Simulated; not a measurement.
# F6KCuCs2, r2SCAN: a self-consistent calculation at fixed positions

Program: an electronic-structure code (development build), plane waves with its own PAW datasets. The cell is a known structure type with other elements put in, then strained and with its atoms displaced. It was generated, and needn't be a real material.

## Input

Lengths are in Å, energies in eV and positions fractional. Keys for the starting density, mixing and convergence are left out.

```yaml
crystal:
  lattice:
    - [0.01576, 4.492975, 4.515313]
    - [4.516861, -0.013252, 4.544326]
    - [4.504312, 4.509439, -0.000703]
  atoms:
    - { symbol: F, position: [0.764197, 0.235327, 0.223089] }
    - { symbol: F, position: [0.224961, 0.768615, 0.228119] }
    - { symbol: F, position: [0.226937, 0.760815, 0.776332] }
    - { symbol: F, position: [0.772626, 0.224372, 0.777791] }
    - { symbol: F, position: [0.237505, 0.220725, 0.766833] }
    - { symbol: F, position: [0.753221, 0.769972, 0.237124] }
    - { symbol: K, position: [0.500973, 0.508035, 0.502786] }
    - { symbol: Cu, position: [0.00052, 0.993646, 0.002201] }
    - { symbol: Cs, position: [0.237807, 0.2469, 0.24494] }
    - { symbol: Cs, position: [0.740115, 0.745293, 0.760373] }
kpoints:
  mp_grid: { grid: [4, 4, 4], shift: [0.0, 0.5, 0.0] }
magnetization:
  spin_polarized: false
scf:
  occupations: { method: fermi_dirac, width: 0.0307 }
  lower_state_search: "off"
hamiltonian:
  pseudopotentials: { kind: paw }
  xc: r2scan
basis:
  ecutwfc: 500
```

## Result

- Free energy: -24410.5979 eV per cell, -2441.0598 eV per atom (its zero depends on the PAW datasets)
- Energy extrapolated to zero smearing: -24410.5720 eV per cell
- Valence electrons: 88
- k-points at the start of the run: 32
- Spin: not polarised

Electrons near each atom are the smooth valence density's integral over a sphere (radii in Å: F 0.96, K 1.40, Cu 1.40, Cs 1.40). The spheres may overlap, only waves up to 11 Å⁻¹ are summed, and the values aren't ionic charges.

| Atom | Electrons |
|---|---|
| F 1 | 6.66 |
| F 2 | 6.66 |
| F 3 | 6.67 |
| F 4 | 6.66 |
| F 5 | 6.66 |
| F 6 | 6.67 |
| K 7 | 7.99 |
| Cu 8 | 18.30 |
| Cs 9 | 6.69 |
| Cs 10 | 6.69 |

Long-wave Fourier components of the smooth valence density, as the integral over the cell of the density times exp(-iG·r), in electrons:

| h k l | d, Å | Re | Im |
|---|---|---|---|
| 0 1 0 | 5.233 | 14.6 | 1.13 |
| 0 0 1 | 5.213 | 15.8 | -0.17 |
| 1 1 1 | 5.212 | 14.5 | 1.02 |
| 1 0 0 | 5.188 | 14.0 | 0.08 |
| 1 1 0 | 4.530 | 25.4 | -0.62 |
| 1 0 1 | 4.508 | 25.8 | -0.26 |
| 0 1 1 | 4.503 | 25.5 | -0.02 |
| 0 1 -1 | 3.206 | 16.2 | 0.10 |
| 1 2 1 | 3.204 | 15.9 | -0.11 |
| 1 1 2 | 3.187 | 16.3 | 0.04 |
| 2 1 1 | 3.185 | 15.9 | 0.58 |
| 1 -1 0 | 3.184 | 15.9 | -0.12 |
| 1 0 -1 | 3.183 | 15.8 | 0.33 |
| 1 2 0 | 2.738 | 7.17 | 1.31 |

This state isn't known to be the ground state.
